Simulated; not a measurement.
# Pb2Tl4Zr2S8, a composed functional: a self-consistent calculation at fixed positions

Program: an electronic-structure code (development build), plane waves with its own PAW datasets. The cell is strained, with displaced atoms. It was generated, and needn't be a real material.

## Input

Lengths are in Å, energies in eV and positions fractional. Keys for the starting density, mixing and convergence are left out.

```yaml
crystal:
  lattice:
    - [0.036486, 8.334717, -0.132378]
    - [7.55187, -4.133033, -0.079892]
    - [2.283998, 0.112629, -6.266364]
  atoms:
    - { symbol: Pb, position: [0.610947, 0.996149, 0.753978] }
    - { symbol: Pb, position: [0.385318, 0.003537, 0.240474] }
    - { symbol: Tl, position: [0.615501, 0.498806, 0.7654] }
    - { symbol: Tl, position: [0.119132, 0.493061, 0.744402] }
    - { symbol: Tl, position: [0.380624, 0.51055, 0.216656] }
    - { symbol: Tl, position: [0.86222, 0.494114, 0.259518] }
    - { symbol: Zr, position: [0.118997, 0.97939, 0.750969] }
    - { symbol: Zr, position: [0.873496, 0.987433, 0.262241] }
    - { symbol: S, position: [0.194551, 0.189252, 0.990219] }
    - { symbol: S, position: [0.008587, 0.808336, 0.509486] }
    - { symbol: S, position: [0.811703, 0.817824, 0.000529] }
    - { symbol: S, position: [0.989537, 0.192569, 0.503246] }
    - { symbol: S, position: [0.440999, 0.206711, 0.556758] }
    - { symbol: S, position: [0.230666, 0.801709, 0.939668] }
    - { symbol: S, position: [0.558409, 0.783833, 0.482342] }
    - { symbol: S, position: [0.762263, 0.21199, 0.035701] }
kpoints:
  mp_grid: { grid: [3, 3, 3], shift: [0.5, 0.0, 0.0] }
magnetization:
  spin_polarized: false
scf:
  occupations: { method: fermi_dirac }
  lower_state_search: "off"
hamiltonian:
  pseudopotentials: { kind: paw }
  xc: { exchange: { rpw86: 0.62, b88: 0.38 }, correlation: pbe }
basis:
  ecutwfc: 420
```

## Result

- Free energy: -85734.9431 eV per cell, -5358.4339 eV per atom (its zero depends on the PAW datasets)
- Energy extrapolated to zero smearing: -85734.9424 eV per cell
- Valence electrons: 152
- k-points at the start of the run: 14
- Spin: not polarised

Electrons near each atom are the smooth valence density's integral over a sphere (radii in Å: Pb 1.40, Tl 1.40, Zr 1.40, S 1.32). The spheres may overlap, only waves up to 11 Å⁻¹ are summed, and the values aren't ionic charges.

| Atom | Electrons |
|---|---|
| Pb 1 | 11.91 |
| Pb 2 | 11.87 |
| Tl 3 | 11.20 |
| Tl 4 | 11.19 |
| Tl 5 | 11.15 |
| Tl 6 | 11.18 |
| Zr 7 | 10.32 |
| Zr 8 | 10.02 |
| S 9 | 5.38 |
| S 10 | 5.47 |
| S 11 | 5.46 |
| S 12 | 5.35 |
| S 13 | 5.37 |
| S 14 | 5.51 |
| S 15 | 5.39 |
| S 16 | 5.34 |

Long-wave Fourier components of the smooth valence density, as its integral over the cell times exp(-iG·r), in electrons:

| h k l | d, Å | Re | Im |
|---|---|---|---|
| 1 -1 0 | 7.185 | 2.02 | -1.59 |
| 1 0 0 | 7.167 | 0.67 | 0.84 |
| 0 1 0 | 7.062 | 12.6 | 1.68 |
| 0 0 1 | 6.219 | 2.44 | 2.95 |
| 0 1 1 | 5.823 | -1.91 | 0.11 |
| 1 0 1 | 5.279 | 2.65 | -1.49 |
| 1 -1 -1 | 5.112 | -2.09 | 0.44 |
| 1 -1 1 | 4.377 | -0.22 | -1.13 |
| 1 0 -1 | 4.273 | -3.64 | -1.82 |
| 2 -1 0 | 4.166 | -0.67 | -0.21 |
| 1 -2 0 | 4.104 | -3.34 | -4.22 |
| 1 1 1 | 4.094 | 0.52 | 0.39 |
| 1 1 0 | 4.094 | -1.29 | -0.29 |
| 1 -2 -1 | 4.021 | -2.71 | 1.54 |

This state isn't known to be the ground state.
